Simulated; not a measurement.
# Ag2Hf2F12, r2SCAN: a self-consistent calculation at fixed positions

Program: an electronic-structure code (development build), plane waves with its own PAW datasets. The cell is a known structure type with other elements put in, then strained and with its atoms displaced. It was generated, and needn't be a real material.

## Input

Lengths are in Å, energies in eV and positions fractional. Keys for the starting density, mixing and convergence are left out.

```yaml
crystal:
  lattice:
    - [4.705077, -0.068543, -0.023237]
    - [-0.068543, 4.830271, 0.027815]
    - [-0.044588, 0.053372, 9.031233]
  atoms:
    - { symbol: Ag, position: [0.028158, 0.983268, 0.232228] }
    - { symbol: Ag, position: [0.965948, 0.015992, 0.749946] }
    - { symbol: Hf, position: [0.464197, 0.51779, 0.003789] }
    - { symbol: Hf, position: [0.535029, 0.520703, 0.480938] }
    - { symbol: F, position: [0.280071, 0.677991, 0.260144] }
    - { symbol: F, position: [0.748099, 0.707426, 0.743739] }
    - { symbol: F, position: [0.702734, 0.291449, 0.234065] }
    - { symbol: F, position: [0.284931, 0.290483, 0.747204] }
    - { symbol: F, position: [0.295544, 0.115844, 0.132964] }
    - { symbol: F, position: [0.175003, 0.730532, 0.899615] }
    - { symbol: F, position: [0.742048, 0.85204, 0.118651] }
    - { symbol: F, position: [0.804865, 0.298628, 0.875673] }
    - { symbol: F, position: [0.730732, 0.122017, 0.592705] }
    - { symbol: F, position: [0.835354, 0.72561, 0.378303] }
    - { symbol: F, position: [0.286135, 0.905255, 0.624537] }
    - { symbol: F, position: [0.214928, 0.250368, 0.377678] }
kpoints:
  mp_grid: { grid: [4, 4, 2], shift: [0.5, 0.0, 0.0] }
magnetization:
  spin_polarized: false
scf:
  occupations: { method: fermi_dirac }
  lower_state_search: "off"
hamiltonian:
  pseudopotentials: { kind: paw }
  xc: r2scan
basis:
  ecutwfc: 500
```

## Result

- Free energy: -56386.0340 eV per cell, -3524.1271 eV per atom (its zero depends on the PAW datasets)
- Energy extrapolated to zero smearing: -56385.9069 eV per cell
- Valence electrons: 174
- k-points at the start of the run: 16
- Spin: not polarised

Electrons near each atom are the smooth valence density's integral over a sphere (radii in Å: Ag 1.40, Hf 1.40, F 0.96). The spheres may overlap, only waves up to 11 Å⁻¹ are summed, and the values aren't ionic charges.

| Atom | Electrons |
|---|---|
| Ag 1 | 19.81 |
| Ag 2 | 19.20 |
| Hf 3 | 23.49 |
| Hf 4 | 23.49 |
| F 5 | 6.78 |
| F 6 | 6.80 |
| F 7 | 6.71 |
| F 8 | 6.71 |
| F 9 | 6.96 |
| F 10 | 6.77 |
| F 11 | 6.84 |
| F 12 | 6.75 |
| F 13 | 6.78 |
| F 14 | 6.81 |
| F 15 | 6.72 |
| F 16 | 6.76 |

Long-wave Fourier components of the smooth valence density, as its integral over the cell times exp(-iG·r), in electrons:

| h k l | d, Å | Re | Im |
|---|---|---|---|
| 0 0 1 | 9.030 | 1.54 | -5.08 |
| 0 1 0 | 4.829 | -3.65 | 4.78 |
| 1 0 0 | 4.704 | -9.67 | 0.41 |
| 0 0 2 | 4.515 | -9.97 | -0.41 |
| 0 1 1 | 4.279 | 2.41 | 4.86 |
| 0 1 -1 | 4.238 | -5.03 | -1.57 |
| 1 0 -1 | 4.188 | 8.46 | -12.8 |
| 1 0 1 | 4.155 | -4.12 | -3.79 |
| 1 -1 0 | 3.418 | 60.6 | -2.04 |
| 1 1 0 | 3.322 | 56.9 | -0.89 |
| 0 1 2 | 3.317 | -54.5 | -20.3 |
| 0 1 -2 | 3.279 | -52.0 | 31.4 |
| 1 0 -2 | 3.273 | -55.9 | -5.32 |
| 1 0 2 | 3.242 | -54.6 | 7.50 |

This state isn't known to be the ground state.
